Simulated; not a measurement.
# NCu3, a composed functional: a self-consistent calculation at fixed positions

Program: an electronic-structure code (development build), plane waves with its own PAW datasets. The cell is strained, with displaced atoms. It was generated, and needn't be a real material.

## Input

Lengths are in Å, energies in eV and positions fractional. Keys for the starting density, mixing and convergence are left out.

```yaml
crystal:
  lattice:
    - [3.983415, 0.000954, -0.061833]
    - [0.000954, 3.852049, 0.165259]
    - [-0.061833, 0.165259, 3.91649]
  atoms:
    - { symbol: "N", position: [0.998733, 0.016547, 0.963941], spin: 0.0 }
    - { symbol: Cu, position: [0.541575, 0.931528, 0.008753], spin: 1.0 }
    - { symbol: Cu, position: [0.019239, 0.539964, 0.98516], spin: 1.0 }
    - { symbol: Cu, position: [0.975716, 0.03924, 0.542955], spin: 1.0 }
kpoints:
  mp_grid: { grid: [3, 3, 3], shift: [0, 0, 0] }
magnetization:
  spin_polarized: true
scf:
  occupations: { method: fermi_dirac, width: 0.0136 }
hamiltonian:
  pseudopotentials: { kind: paw }
  xc:
    exchange: pbe
    correlation: pbe
    exx: [{ coeff: 0.346, omega: 1.194 }, { coeff: 0.079 }]
basis:
  ecutwfc: 420
```

## Result

The hybrid ran on the mesh above. Its free energy and density were then corrected to a 5×5×5 mesh, by adding the change that a PBE run showed between the two meshes.

- Free energy: -20252.9433 eV per cell, -5063.2358 eV per atom (its zero depends on the PAW datasets)
- Valence electrons: 62
- k-points at the start of the run: 14
- Spin: collinear, with every site's spin moment under 0.01 μB

Electrons near each atom are the smooth valence density's integral over a sphere (radii in Å: N 1.02, Cu 1.40). The spheres may overlap, only waves up to 11 Å⁻¹ are summed, and the values aren't ionic charges.

| Atom | Electrons |
|---|---|
| N 1 | 5.20 |
| Cu 2 | 18.81 |
| Cu 3 | 19.02 |
| Cu 4 | 19.28 |

Long-wave Fourier components of the smooth valence density, as its integral over the cell times exp(-iG·r), in electrons:

| h k l | d, Å | Re | Im |
|---|---|---|---|
| 1 0 0 | 3.982 | 20.4 | 4.74 |
| 0 0 1 | 3.904 | 20.4 | 5.84 |
| 0 1 0 | 3.842 | 18.5 | 6.36 |
| 0 1 1 | 2.863 | -9.96 | 15.0 |
| 1 0 -1 | 2.833 | -9.83 | -6.64 |
| 1 1 0 | 2.768 | -9.84 | 1.14 |
| 1 -1 0 | 2.761 | -8.66 | 12.9 |
| 1 0 1 | 2.745 | -10.2 | 6.37 |
| 0 1 -1 | 2.629 | -11.6 | 9.69 |
| 1 -1 -1 | 2.348 | -30.5 | -1.10 |
| 1 1 1 | 2.301 | -34.1 | 6.89 |
| 1 1 -1 | 2.217 | -33.0 | -0.16 |
| 1 -1 1 | 2.171 | -30.7 | 4.81 |
| 2 0 0 | 1.991 | 33.8 | -5.03 |

This state isn't known to be the ground state.
